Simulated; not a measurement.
# Li8Ba8Si8, PBE: a self-consistent calculation at fixed positions

Program: an electronic-structure code (development build), plane waves with its own PAW datasets. The cell is disordered. It was generated, and needn't be a real material.

## Input

Lengths are in Å, energies in eV and positions fractional. Keys for the starting density, mixing and convergence are left out.

```yaml
crystal:
  lattice:
    - [8.347167, -0.510278, 0.760164]
    - [0.753948, 8.759593, -1.172797]
    - [2.272214, -2.933571, 10.329179]
  atoms:
    - { symbol: Li, position: [0.398645, 0.545749, 0.845371] }
    - { symbol: Li, position: [0.036319, 0.945426, 0.564056] }
    - { symbol: Li, position: [0.195992, 0.637457, 0.391712] }
    - { symbol: Li, position: [0.822918, 0.482868, 0.217038] }
    - { symbol: Li, position: [0.254784, 0.373858, 0.052192] }
    - { symbol: Li, position: [0.062772, 0.740951, 0.694001] }
    - { symbol: Li, position: [0.285491, 0.992922, 0.348071] }
    - { symbol: Li, position: [0.69294, 0.640811, 0.716793] }
    - { symbol: Ba, position: [0.586418, 0.25355, 0.505558] }
    - { symbol: Ba, position: [0.042067, 0.291715, 0.322682] }
    - { symbol: Ba, position: [0.541867, 0.798202, 0.428709] }
    - { symbol: Ba, position: [0.164213, 0.906979, 0.982441] }
    - { symbol: Ba, position: [0.698216, 0.879492, 0.033633] }
    - { symbol: Ba, position: [0.649698, 0.439522, 0.985531] }
    - { symbol: Ba, position: [0.159507, 0.258868, 0.765648] }
    - { symbol: Ba, position: [0.565475, 0.023643, 0.787169] }
    - { symbol: Si, position: [0.354252, 0.733653, 0.114047] }
    - { symbol: Si, position: [0.973292, 0.957361, 0.348713] }
    - { symbol: Si, position: [0.976776, 0.605641, 0.998977] }
    - { symbol: Si, position: [0.067738, 0.659532, 0.20736] }
    - { symbol: Si, position: [0.887627, 0.185192, 0.023168] }
    - { symbol: Si, position: [0.380155, 0.643744, 0.651104] }
    - { symbol: Si, position: [0.837141, 0.22427, 0.664818] }
    - { symbol: Si, position: [0.432549, 0.193036, 0.234112] }
kpoints:
  mp_grid: { grid: [3, 3, 2], shift: [0.0, 0.5, 0.5] }
magnetization:
  spin_polarized: false
scf:
  occupations: { method: gaussian, width: 0.0757 }
  lower_state_search: "off"
hamiltonian:
  pseudopotentials: { kind: paw }
  xc: pbe
basis:
  ecutwfc: 420
```

## Result

- Free energy: -54317.3690 eV per cell, -2263.2237 eV per atom (its zero depends on the PAW datasets)
- Energy extrapolated to zero smearing: -54317.3450 eV per cell
- Valence electrons: 136
- k-points at the start of the run: 9
- Spin: not polarised

Electrons near each atom are the smooth valence density's integral over a sphere (radii in Å: Li 1.40, Ba 1.40, Si 1.40). The spheres may overlap, only waves up to 11 Å⁻¹ are summed, and the values aren't ionic charges.

| Atom | Electrons |
|---|---|
| Li 1 | 2.68 |
| Li 2 | 2.65 |
| Li 3 | 2.48 |
| Li 4 | 2.65 |
| Li 5 | 2.55 |
| Li 6 | 2.49 |
| Li 7 | 2.74 |
| Li 8 | 2.46 |
| Ba 9 | 7.39 |
| Ba 10 | 7.40 |
| Ba 11 | 7.37 |
| Ba 12 | 7.43 |
| Ba 13 | 7.44 |
| Ba 14 | 7.45 |
| Ba 15 | 7.40 |
| Ba 16 | 7.40 |
| Si 17 | 3.12 |
| Si 18 | 3.04 |
| Si 19 | 3.14 |
| Si 20 | 3.25 |
| Si 21 | 3.00 |
| Si 22 | 3.00 |
| Si 23 | 3.03 |
| Si 24 | 2.89 |

Long-wave Fourier components of the smooth valence density, as its integral over the cell times exp(-iG·r), in electrons:

| h k l | d, Å | Re | Im |
|---|---|---|---|
| 0 0 1 | 9.601 | 10.6 | 0.17 |
| 0 1 0 | 8.153 | 7.09 | -2.19 |
| 0 1 -1 | 7.947 | -7.62 | 4.08 |
| 1 0 0 | 7.909 | -3.53 | 0.20 |
| 1 0 1 | 7.456 | 2.93 | -6.02 |
| 1 1 0 | 6.132 | 1.72 | -5.89 |
| 1 -1 1 | 6.040 | 2.19 | -2.54 |
| 1 -1 0 | 5.310 | -4.64 | 4.70 |
| 1 0 -1 | 5.294 | 5.92 | 9.69 |
| 0 1 1 | 5.274 | 0.21 | 7.26 |
| 1 1 -1 | 5.254 | 3.16 | -2.17 |
| 0 1 -2 | 5.109 | -1.19 | 5.47 |
| 1 1 1 | 5.086 | -5.41 | 2.09 |
| 1 -1 2 | 4.936 | -2.30 | -8.53 |

This state isn't known to be the ground state.
